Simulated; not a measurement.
# Ir4Pt4, PBE: a self-consistent calculation at fixed positions

Program: an electronic-structure code (development build), plane waves with its own PAW datasets. The cell is disordered. It was generated, and needn't be a real material.

## Input

Lengths are in Å, energies in eV and positions fractional. Keys for the starting density, mixing and convergence are left out.

```yaml
crystal:
  lattice:
    - [6.605415, -0.459572, 0.218517]
    - [-0.548219, 4.464437, 0.205043]
    - [-0.92573, 0.00432, 4.343801]
  atoms:
    - { symbol: Ir, position: [0.502775, 0.396484, 0.033113] }
    - { symbol: Ir, position: [0.24542, 0.707287, 0.178898] }
    - { symbol: Ir, position: [0.116282, 0.179775, 0.898755] }
    - { symbol: Ir, position: [0.855459, 0.74588, 0.087388] }
    - { symbol: Pt, position: [0.045293, 0.677881, 0.631236] }
    - { symbol: Pt, position: [0.355114, 0.172107, 0.508909] }
    - { symbol: Pt, position: [0.589271, 0.70719, 0.542607] }
    - { symbol: Pt, position: [0.741606, 0.238191, 0.70628] }
kpoints:
  mp_grid: { grid: [3, 4, 4], shift: [0.5, 0.0, 0.0] }
magnetization:
  spin_polarized: false
scf:
  occupations: { method: fermi_dirac }
  lower_state_search: "off"
hamiltonian:
  pseudopotentials: { kind: paw }
  xc: pbe
basis:
  ecutwfc: 420
```

## Result

- Free energy: -97828.5915 eV per cell, -12228.5739 eV per atom (its zero depends on the PAW datasets)
- Energy extrapolated to zero smearing: -97828.4480 eV per cell
- Valence electrons: 140
- k-points at the start of the run: 26
- Spin: not polarised

Electrons near each atom are the smooth valence density's integral over a sphere (radii in Å: Ir 1.40, Pt 1.40). The spheres may overlap, only waves up to 11 Å⁻¹ are summed, and the values aren't ionic charges.

| Atom | Electrons |
|---|---|
| Ir 1 | 16.32 |
| Ir 2 | 16.30 |
| Ir 3 | 16.36 |
| Ir 4 | 16.14 |
| Pt 5 | 17.39 |
| Pt 6 | 17.39 |
| Pt 7 | 17.35 |
| Pt 8 | 17.36 |

Long-wave Fourier components of the smooth valence density, as its integral over the cell times exp(-iG·r), in electrons:

| h k l | d, Å | Re | Im |
|---|---|---|---|
| 1 0 0 | 6.416 | -2.99 | -5.51 |
| 0 1 0 | 4.418 | -10.8 | 5.67 |
| 0 0 1 | 4.369 | -0.80 | 14.7 |
| 1 -1 0 | 3.989 | 11.5 | -20.4 |
| 1 0 -1 | 3.926 | 24.6 | -9.67 |
| 1 1 0 | 3.368 | 2.06 | 9.56 |
| 1 0 1 | 3.361 | 0.05 | 7.22 |
| 2 0 0 | 3.208 | -0.94 | -7.78 |
| 1 -1 -1 | 3.172 | 14.2 | 6.02 |
| 0 1 1 | 3.169 | 14.5 | -1.28 |
| 0 1 -1 | 3.048 | -24.1 | -8.22 |
| 2 -1 0 | 2.850 | -15.7 | -0.98 |
| 2 0 -1 | 2.818 | -17.3 | -3.01 |
| 1 -1 1 | 2.762 | 11.5 | -3.61 |

This state isn't known to be the ground state.
